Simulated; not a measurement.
# Sb2Eu2Mn2F2, PBE: a self-consistent calculation at fixed positions

Program: an electronic-structure code (development build), plane waves with its own PAW datasets. The cell is strained, with displaced atoms. It was generated, and needn't be a real material.

## Input

Lengths are in Å, energies in eV and positions fractional. Keys for the starting density, mixing and convergence are left out.

```yaml
crystal:
  lattice:
    - [4.35306, -0.084979, -0.152102]
    - [-0.084979, 4.211221, 0.026317]
    - [-0.332829, 0.057586, 9.385309]
  atoms:
    - { symbol: Sb, position: [0.953998, 0.55423, 0.309425] }
    - { symbol: Sb, position: [0.487262, 0.01162, 0.667089] }
    - { symbol: Eu, position: [0.494952, 0.009795, 0.142346] }
    - { symbol: Eu, position: [0.946231, 0.473604, 0.851377] }
    - { symbol: Mn, position: [0.006725, 0.971712, 0.506968] }
    - { symbol: Mn, position: [0.521751, 0.481679, 0.499752] }
    - { symbol: F, position: [0.546974, 0.540742, 0.9799] }
    - { symbol: F, position: [0.001574, 0.99672, 0.989271] }
kpoints:
  mp_grid: { grid: [4, 4, 2], shift: [0.0, 0.0, 0.5] }
magnetization:
  spin_polarized: false
scf:
  occupations: { method: fermi_dirac }
  lower_state_search: "off"
hamiltonian:
  pseudopotentials: { kind: paw }
  xc: pbe
basis:
  ecutwfc: 420
```

## Result

- Free energy: -39907.5146 eV per cell, -4988.4393 eV per atom (its zero depends on the PAW datasets)
- Energy extrapolated to zero smearing: -39906.4853 eV per cell
- Valence electrons: 108
- k-points at the start of the run: 16
- Spin: not polarised

Electrons near each atom are the smooth valence density's integral over a sphere (radii in Å: Sb 1.40, Eu 1.40, Mn 1.40, F 0.96). The spheres may overlap, only waves up to 11 Å⁻¹ are summed, and the values aren't ionic charges.

| Atom | Electrons |
|---|---|
| Sb 1 | 13.22 |
| Sb 2 | 13.32 |
| Eu 3 | 14.68 |
| Eu 4 | 14.74 |
| Mn 5 | 14.32 |
| Mn 6 | 14.28 |
| F 7 | 6.72 |
| F 8 | 6.70 |

Long-wave Fourier components of the smooth valence density, as its integral over the cell times exp(-iG·r), in electrons:

| h k l | d, Å | Re | Im |
|---|---|---|---|
| 0 0 1 | 9.368 | -8.17 | 1.41 |
| 0 0 2 | 4.684 | 16.5 | -1.08 |
| 1 0 0 | 4.342 | -0.75 | 9.08 |
| 0 1 0 | 4.209 | 0.85 | 2.63 |
| 1 0 -1 | 4.049 | 1.08 | 2.66 |
| 0 1 1 | 3.854 | 3.87 | -1.08 |
| 1 0 1 | 3.839 | 0.99 | 1.37 |
| 0 1 -1 | 3.824 | -5.51 | -2.05 |
| 1 0 -2 | 3.302 | 4.50 | -32.4 |
| 0 1 2 | 3.147 | 0.75 | -33.7 |
| 0 0 3 | 3.123 | -11.5 | 7.43 |
| 0 1 -2 | 3.115 | 4.49 | 35.2 |
| 1 -1 0 | 3.083 | -4.31 | -14.8 |
| 1 0 2 | 3.079 | -8.25 | 30.7 |

This state isn't known to be the ground state.
